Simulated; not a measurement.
# Ca3V2O8, r2SCAN: a self-consistent calculation at fixed positions

Program: an electronic-structure code (development build), plane waves with its own PAW datasets. The cell is strained, with displaced atoms. It was generated, and needn't be a real material.

## Input

Lengths are in Å, energies in eV and positions fractional. Keys for the starting density, mixing and convergence are left out.

```yaml
crystal:
  lattice:
    - [4.95948881, 2.758771, 0.01375452]
    - [4.96500432, -2.76858981, -0.01212718]
    - [3.28745966, -0.03328308, -6.56807608]
  atoms:
    - { symbol: Ca, position: [0.99450107, 0.99426825, 0.99793626] }
    - { symbol: Ca, position: [0.77794611, 0.82389601, 0.60165107] }
    - { symbol: Ca, position: [0.20298971, 0.19514186, 0.39587032] }
    - { symbol: V, position: [0.59040118, 0.58948531, 0.21562284] }
    - { symbol: V, position: [0.40929355, 0.39451557, 0.78924584] }
    - { symbol: O, position: [0.75475526, 0.74409302, 0.2861847] }
    - { symbol: O, position: [0.28424034, 0.26114874, 0.69494334] }
    - { symbol: O, position: [0.678468, 0.68281778, 0.95458823] }
    - { symbol: O, position: [0.32669591, 0.32825453, 0.0414707] }
    - { symbol: O, position: [0.78939483, 0.25741816, 0.69653498] }
    - { symbol: O, position: [0.75625077, 0.20190579, 0.3060197] }
    - { symbol: O, position: [0.21421648, 0.73859464, 0.31685131] }
    - { symbol: O, position: [0.25104502, 0.79590442, 0.69589982] }
kpoints:
  mp_grid: { grid: [4, 4, 3], shift: [0.5, 0.0, 0.5] }
magnetization:
  spin_polarized: false
scf:
  occupations: { method: fermi_dirac, width: 0.1166 }
  lower_state_search: "off"
hamiltonian:
  pseudopotentials: { kind: paw }
  xc: r2scan
basis:
  ecutwfc: 500
```

## Result

- Free energy: -15865.4106 eV per cell, -1220.4162 eV per atom (its zero depends on the PAW datasets)
- Energy extrapolated to zero smearing: -15865.4106 eV per cell
- Valence electrons: 104
- k-points at the start of the run: 24
- Spin: not polarised

Electrons near each atom are the smooth valence density's integral over a sphere (radii in Å: Ca 1.40, V 1.40, O 0.95). The spheres may overlap, only waves up to 11 Å⁻¹ are summed, and the values aren't ionic charges.

| Atom | Electrons |
|---|---|
| Ca 1 | 8.34 |
| Ca 2 | 8.37 |
| Ca 3 | 8.35 |
| V 4 | 13.80 |
| V 5 | 14.30 |
| O 6 | 5.64 |
| O 7 | 5.73 |
| O 8 | 5.70 |
| O 9 | 5.76 |
| O 10 | 5.68 |
| O 11 | 5.67 |
| O 12 | 5.67 |
| O 13 | 5.65 |

Long-wave Fourier components of the smooth valence density, as its integral over the cell times exp(-iG·r), in electrons:

| h k l | d, Å | Re | Im |
|---|---|---|---|
| 0 0 1 | 6.568 | -0.14 | 0.10 |
| 1 1 1 | 4.808 | -9.35 | 0.23 |
| 1 0 0 | 4.697 | -9.66 | 0.64 |
| 0 1 0 | 4.687 | -6.43 | -0.68 |
| 1 1 0 | 4.438 | 6.96 | 2.54 |
| 0 1 1 | 4.350 | 4.93 | 1.55 |
| 1 0 1 | 4.316 | 5.53 | -0.88 |
| 1 1 2 | 3.490 | -12.7 | 1.23 |
| 1 0 -1 | 3.464 | -13.7 | 2.32 |
| 0 1 -1 | 3.439 | -16.1 | -0.54 |
| 0 0 2 | 3.284 | -20.4 | 0.58 |
| 1 1 -1 | 3.091 | 18.8 | 0.78 |
| 0 1 2 | 3.064 | 18.6 | 0.17 |
| 1 0 2 | 3.038 | 19.8 | 0.43 |

This state isn't known to be the ground state.
